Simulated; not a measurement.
# GeCu, PBE: a self-consistent calculation at fixed positions

Program: an electronic-structure code (development build), plane waves with its own PAW datasets. The system is an isolated atom, molecule or cluster in a periodic box.

## Input

Lengths are in Å, energies in eV and positions fractional. Keys for the starting density, mixing and convergence are left out.

```yaml
crystal:
  lattice:
    - [12.284568, 0.0, 0.0]
    - [0.0, 8.157053, 0.0]
    - [0.0, 0.0, 10.353687]
  atoms:
    - { symbol: Ge, position: [0.316199, 0.517095, 0.33105] }
    - { symbol: Cu, position: [0.054324, 0.575909, 0.255125] }
kpoints:
  mp_grid: { grid: [1, 1, 1], shift: [0.0, 0.0, 0.0] }
magnetization:
  spin_polarized: false
scf:
  occupations: { method: fermi_dirac }
  lower_state_search: "off"
hamiltonian:
  pseudopotentials: { kind: paw }
  xc: pbe
basis:
  ecutwfc: 420
```

## Result

- Free energy: -10913.8467 eV per cell, -5456.9234 eV per atom (its zero depends on the PAW datasets)
- Energy extrapolated to zero smearing: -10913.7304 eV per cell
- Valence electrons: 33
- k-points at the start of the run: 1
- Spin: not polarised

Electrons near each atom are the smooth valence density's integral over a sphere (radii in Å: Ge 1.40, Cu 1.40). The spheres may overlap, only waves up to 11 Å⁻¹ are summed, and the values aren't ionic charges.

| Atom | Electrons |
|---|---|
| Ge 1 | 12.26 |
| Cu 2 | 17.91 |

Long-wave Fourier components of the smooth valence density, as its integral over the cell times exp(-iG·r), in electrons:

| h k l | d, Å | Re | Im |
|---|---|---|---|
| 1 0 0 | 12.285 | 12.2 | -18.7 |
| 0 0 1 | 10.354 | -7.11 | -30.2 |
| 0 1 0 | 8.157 | -29.2 | 9.76 |
| 1 0 1 | 7.917 | -14.5 | -6.62 |
| 1 0 -1 | 7.917 | 18.5 | 18.5 |
| 1 1 0 | 6.795 | -5.88 | 24.1 |
| 1 -1 0 | 6.795 | -14.0 | 9.72 |
| 0 1 1 | 6.407 | 15.9 | 25.7 |
| 0 1 -1 | 6.407 | -2.72 | -27.6 |
| 2 0 0 | 6.142 | 5.31 | -2.20 |
| 1 1 1 | 5.681 | 19.4 | 0.99 |
| 1 1 -1 | 5.681 | -24.6 | -12.1 |
| 1 -1 1 | 5.681 | 6.65 | 8.52 |
| 1 -1 -1 | 5.681 | -9.10 | -19.7 |

This state isn't known to be the ground state.
